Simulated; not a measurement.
# Y4F4S4, r2SCAN: a self-consistent calculation at fixed positions

Program: an electronic-structure code (development build), plane waves with its own PAW datasets. The cell matches entry 1521891 of the Crystallography Open Database, at 1.048 times its volume per atom.

## Input

Lengths are in Å, energies in eV and positions fractional. Keys for the starting density, mixing and convergence are left out.

```yaml
crystal:
  lattice:
    - [4.11515291, 0.0, 0.0]
    - [-2.05757645, 3.56382826, 0.0]
    - [0.0, 0.0, 16.93273739]
  atoms:
    - { symbol: "Y", position: [0.3333, 0.6667, 0.25] }
    - { symbol: "Y", position: [0.6666, 0.3333, 0.75] }
    - { symbol: F, position: [0.3333, 0.6667, 0.75] }
    - { symbol: F, position: [0.6666, 0.3333, 0.25] }
    - { symbol: S, position: [0.3333, 0.6667, 0.08523] }
    - { symbol: S, position: [0.6666, 0.3333, 0.58523] }
    - { symbol: S, position: [0.3333, 0.6667, 0.41477] }
    - { symbol: S, position: [0.6667, 0.3334, 0.91477] }
    - { symbol: F, position: [0.0, 0.0, 0.25] }
    - { symbol: F, position: [0.0, 0.0, 0.75] }
    - { symbol: "Y", position: [0.0, 0.0, 0.0] }
    - { symbol: "Y", position: [0.0, 0.0, 0.5] }
kpoints:
  mp_grid: { grid: [5, 5, 1], shift: [0.0, 0.0, 0.0] }
magnetization:
  spin_polarized: false
scf:
  occupations: { method: fermi_dirac }
  lower_state_search: "off"
hamiltonian:
  pseudopotentials: { kind: paw }
  xc: r2scan
basis:
  ecutwfc: 500
```

## Result

- Free energy: -22329.2239 eV per cell, -1860.7687 eV per atom (its zero depends on the PAW datasets)
- Energy extrapolated to zero smearing: -22329.2239 eV per cell
- Valence electrons: 96
- k-points at the start of the run: 13
- Spin: not polarised

Electrons near each atom are the smooth valence density's integral over a sphere (radii in Å: Y 1.40, F 0.96, S 1.32). The spheres may overlap, only waves up to 11 Å⁻¹ are summed, and the values aren't ionic charges.

| Atom | Electrons |
|---|---|
| Y 1 | 8.65 |
| Y 2 | 8.65 |
| F 3 | 6.76 |
| F 4 | 6.76 |
| S 5 | 5.43 |
| S 6 | 5.43 |
| S 7 | 5.43 |
| S 8 | 5.43 |
| F 9 | 6.76 |
| F 10 | 6.76 |
| Y 11 | 8.73 |
| Y 12 | 8.73 |

Long-wave Fourier components of the smooth valence density, as its integral over the cell times exp(-iG·r), in electrons:

| h k l | d, Å | Re | Im |
|---|---|---|---|
| 0 0 2 | 8.466 | -16.7 | 0.00 |
| 0 0 4 | 4.233 | 44.3 | 0.00 |
| 0 1 0 | 3.564 | 5.15 | 0.00 |
| 1 0 0 | 3.564 | 5.14 | 0.00 |
| 1 -1 0 | 3.564 | 5.14 | -0.01 |
| 0 1 1 | 3.487 | 6.09 | 0.00 |
| 0 1 -1 | 3.487 | -6.09 | 0.00 |
| 1 0 1 | 3.487 | -6.09 | 0.00 |
| 1 0 -1 | 3.487 | 6.09 | 0.00 |
| 1 -1 1 | 3.487 | 6.09 | 0.00 |
| 1 -1 -1 | 3.487 | -6.09 | 0.00 |
| 0 1 2 | 3.285 | 8.30 | 0.00 |
| 0 1 -2 | 3.285 | 8.30 | 0.00 |
| 1 0 2 | 3.285 | 8.30 | 0.00 |

This state isn't known to be the ground state.
